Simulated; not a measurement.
# Rh4S4As4, r2SCAN: a self-consistent calculation at fixed positions

Program: an electronic-structure code (development build), plane waves with its own PAW datasets. The cell is a known structure type with other elements put in, then strained and with its atoms displaced. It was generated, and needn't be a real material.

## Input

Lengths are in Å, energies in eV and positions fractional. Keys for the starting density, mixing and convergence are left out.

```yaml
crystal:
  lattice:
    - [6.580866, 0.070898, 0.005538]
    - [0.042713, 4.090072, -0.07014]
    - [0.00646, -0.135795, 7.690798]
  atoms:
    - { symbol: Rh, position: [0.879822, 0.27952, 0.071286] }
    - { symbol: Rh, position: [0.625504, 0.74281, 0.558985] }
    - { symbol: Rh, position: [0.342893, 0.182902, 0.42588] }
    - { symbol: Rh, position: [0.158796, 0.780792, 0.951792] }
    - { symbol: S, position: [0.980695, 0.228856, 0.696255] }
    - { symbol: S, position: [0.532664, 0.79032, 0.225407] }
    - { symbol: S, position: [0.45171, 0.315383, 0.845494] }
    - { symbol: S, position: [0.032479, 0.742972, 0.322746] }
    - { symbol: As, position: [0.213213, 0.256961, 0.175044] }
    - { symbol: As, position: [0.246227, 0.75689, 0.620491] }
    - { symbol: As, position: [0.745919, 0.302311, 0.384263] }
    - { symbol: As, position: [0.773454, 0.701191, 0.870621] }
kpoints:
  mp_grid: { grid: [3, 5, 3], shift: [0.0, 0.5, 0.5] }
magnetization:
  spin_polarized: false
scf:
  occupations: { method: fermi_dirac }
  lower_state_search: "off"
hamiltonian:
  pseudopotentials: { kind: paw }
  xc: r2scan
basis:
  ecutwfc: 500
```

## Result

- Free energy: -48738.7861 eV per cell, -4061.5655 eV per atom (its zero depends on the PAW datasets)
- Energy extrapolated to zero smearing: -48738.6654 eV per cell
- Valence electrons: 152
- k-points at the start of the run: 23
- Spin: not polarised

Electrons near each atom are the smooth valence density's integral over a sphere (radii in Å: Rh 1.40, S 1.32, As 1.40). The spheres may overlap, only waves up to 11 Å⁻¹ are summed, and the values aren't ionic charges.

| Atom | Electrons |
|---|---|
| Rh 1 | 16.30 |
| Rh 2 | 16.28 |
| Rh 3 | 16.57 |
| Rh 4 | 16.11 |
| S 5 | 5.14 |
| S 6 | 5.20 |
| S 7 | 5.08 |
| S 8 | 5.24 |
| As 9 | 14.52 |
| As 10 | 14.05 |
| As 11 | 14.06 |
| As 12 | 13.96 |

Long-wave Fourier components of the smooth valence density, as the integral over the cell of the density times exp(-iG·r), in electrons:

| h k l | d, Å | Re | Im |
|---|---|---|---|
| 0 0 1 | 7.687 | -4.41 | -6.07 |
| 1 0 0 | 6.580 | 5.44 | -4.96 |
| 1 0 1 | 5.004 | 25.7 | -1.12 |
| 1 0 -1 | 4.993 | 32.7 | 2.98 |
| 0 1 0 | 4.088 | -2.73 | 1.42 |
| 0 0 2 | 3.844 | 20.1 | 3.89 |
| 0 1 -1 | 3.662 | 34.0 | 1.06 |
| 0 1 1 | 3.558 | -42.8 | -1.81 |
| 1 1 0 | 3.506 | -2.31 | -19.4 |
| 1 -1 0 | 3.439 | -2.57 | -8.68 |
| 1 0 2 | 3.322 | -14.3 | -1.67 |
| 1 0 -2 | 3.316 | 11.9 | 8.11 |
| 2 0 0 | 3.290 | -38.4 | -2.53 |
| 1 1 -1 | 3.225 | 9.17 | -3.84 |

This state isn't known to be the ground state.
